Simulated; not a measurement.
# CuCoP2O6, r2SCAN: a self-consistent calculation at fixed positions

Program: an electronic-structure code (development build), plane waves with its own PAW datasets. The cell is a crystal's, with a point defect. It was generated, and needn't be a real material.

## Input

Lengths are in Å, energies in eV and positions fractional. Keys for the starting density, mixing and convergence are left out.

```yaml
crystal:
  lattice:
    - [1.57145, -4.072231, 0.056928]
    - [2.741795, 2.120176, 4.171996]
    - [-2.541688, -2.15917, 4.080627]
  atoms:
    - { symbol: Cu, position: [0.688873, 0.908072, 0.522065], spin: 1.0 }
    - { symbol: Co, position: [0.721803, 0.28044, 0.927181], spin: -3.0 }
    - { symbol: P, position: [0.332073, 0.394334, 0.396866], spin: 0.0 }
    - { symbol: P, position: [0.097335, 0.798485, 0.007331], spin: 0.0 }
    - { symbol: O, position: [0.060742, 0.240535, 0.570142], spin: 0.0 }
    - { symbol: O, position: [0.441956, 0.230292, 0.262303], spin: 0.0 }
    - { symbol: O, position: [0.575336, 0.543095, 0.559041], spin: 0.0 }
    - { symbol: O, position: [0.238165, 0.521943, 0.162918], spin: 0.0 }
    - { symbol: O, position: [0.455814, 0.01509, 0.806073], spin: 0.0 }
    - { symbol: O, position: [0.928867, 0.955378, 0.14894], spin: 0.0 }
kpoints:
  mp_grid: { grid: [4, 4, 4], shift: [0.5, 0.0, 0.5] }
magnetization:
  spin_polarized: true
scf:
  occupations: { method: gaussian, width: 0.172 }
hamiltonian:
  pseudopotentials: { kind: paw }
  xc: r2scan
total_charge: 1
basis:
  ecutwfc: 500
```

## Result

- Free energy: -16693.9662 eV per cell, -1669.3966 eV per atom (its zero depends on the PAW datasets)
- Energy extrapolated to zero smearing: -16693.9607 eV per cell
- Valence electrons: 81
- k-points at the start of the run: 32
- Spin: collinear
- Total spin moment of the cell: about -1.1 μB

Electrons near each atom are the smooth valence density's integral over a sphere (radii in Å: Cu 1.40, Co 1.39, P 1.39, O 0.95). The spheres may overlap, only waves up to 11 Å⁻¹ are summed, and the values aren't ionic charges. The spin moments are the program's own, from other spheres that don't overlap.

| Atom | Electrons | Spin moment, μB |
|---|---|---|
| Cu 1 | 18.72 | 0.71 |
| Co 2 | 16.22 | -2.35 |
| P 3 | 11.77 | 0.00 |
| P 4 | 6.76 | 0.05 |
| O 5 | 6.13 | 0.02 |
| O 6 | 6.22 | 0.01 |
| O 7 | 5.72 | 0.10 |
| O 8 | 5.99 | 0.06 |
| O 9 | 5.72 | 0.16 |
| O 10 | 5.98 | 0.10 |

Long-wave Fourier components of the smooth valence density, as its integral over the cell times exp(-iG·r), in electrons:

| h k l | d, Å | Re | Im |
|---|---|---|---|
| 0 1 0 | 5.188 | 10.8 | -12.1 |
| 0 0 1 | 4.994 | -5.41 | 1.84 |
| 1 0 0 | 4.151 | -12.3 | 19.2 |
| 0 1 1 | 4.123 | -4.24 | -7.66 |
| 1 0 1 | 3.701 | -4.30 | -8.73 |
| 1 -1 0 | 3.667 | -0.66 | 11.6 |
| 0 1 -1 | 3.233 | -9.70 | -16.3 |
| 1 -1 1 | 3.046 | -19.7 | -31.4 |
| 1 1 1 | 2.981 | 36.8 | 1.39 |
| 1 1 0 | 2.936 | 0.24 | 13.5 |
| 1 -1 -1 | 2.873 | -19.5 | -9.21 |
| 1 0 -1 | 2.849 | 16.6 | 0.34 |
| 0 2 0 | 2.594 | 0.75 | 15.0 |
| 0 2 1 | 2.566 | -11.1 | -8.64 |

This state isn't known to be the ground state.
